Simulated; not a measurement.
# F2S, a composed functional: a self-consistent calculation at fixed positions

Program: an electronic-structure code (development build), plane waves with its own PAW datasets. The cell is a known structure type with other elements put in, at an estimated volume. It was generated, and needn't be a real material.

## Input

Lengths are in Å, energies in eV and positions fractional. Keys for the starting density, mixing and convergence are left out.

```yaml
crystal:
  lattice:
    - [0.0, 2.775985, 2.775985]
    - [2.775985, 0.0, 2.775985]
    - [2.775985, 2.775985, 0.0]
  atoms:
    - { symbol: F, position: [0.25, 0.25, 0.25] }
    - { symbol: F, position: [0.75, 0.75, 0.75] }
    - { symbol: S, position: [0.0, 0.0, 0.0] }
kpoints:
  mp_grid: { grid: [6, 6, 6], shift: [0.0, 0.0, 0.0] }
magnetization:
  spin_polarized: false
scf:
  occupations: { method: fermi_dirac, width: 0.0838 }
  lower_state_search: "off"
hamiltonian:
  pseudopotentials: { kind: paw }
  xc: { exchange: rpbe, correlation: pbe }
basis:
  ecutwfc: 420
```

## Result

- Free energy: -2520.5406 eV per cell, -840.1802 eV per atom (its zero depends on the PAW datasets)
- Energy extrapolated to zero smearing: -2520.4968 eV per cell
- Valence electrons: 20
- k-points at the start of the run: 16
- Spin: not polarised

Electrons near each atom are the smooth valence density's integral over a sphere (radii in Å: F 0.96, S 1.32). The spheres may overlap, only waves up to 11 Å⁻¹ are summed, and the values aren't ionic charges.

| Atom | Electrons |
|---|---|
| F 1 | 6.52 |
| F 2 | 6.52 |
| S 3 | 4.53 |

Long-wave Fourier components of the smooth valence density, as its integral over the cell times exp(-iG·r), in electrons:

| h k l | d, Å | Re | Im |
|---|---|---|---|
| 0 0 1 | 3.205 | 2.62 | 0.00 |
| 0 1 0 | 3.205 | 2.62 | 0.00 |
| 1 0 0 | 3.205 | 2.62 | 0.00 |
| 1 1 1 | 3.205 | 2.62 | 0.00 |
| 0 1 1 | 2.776 | -8.30 | 0.00 |
| 1 0 1 | 2.776 | -8.30 | 0.00 |
| 1 1 0 | 2.776 | -8.30 | 0.00 |
| 0 1 -1 | 1.963 | 8.41 | 0.00 |
| 1 0 -1 | 1.963 | 8.41 | 0.00 |
| 1 1 2 | 1.963 | 8.41 | 0.00 |
| 1 -1 0 | 1.963 | 8.41 | 0.00 |
| 1 2 1 | 1.963 | 8.41 | 0.00 |
| 2 1 1 | 1.963 | 8.41 | 0.00 |
| 0 1 2 | 1.674 | 0.27 | 0.00 |

This state isn't known to be the ground state.
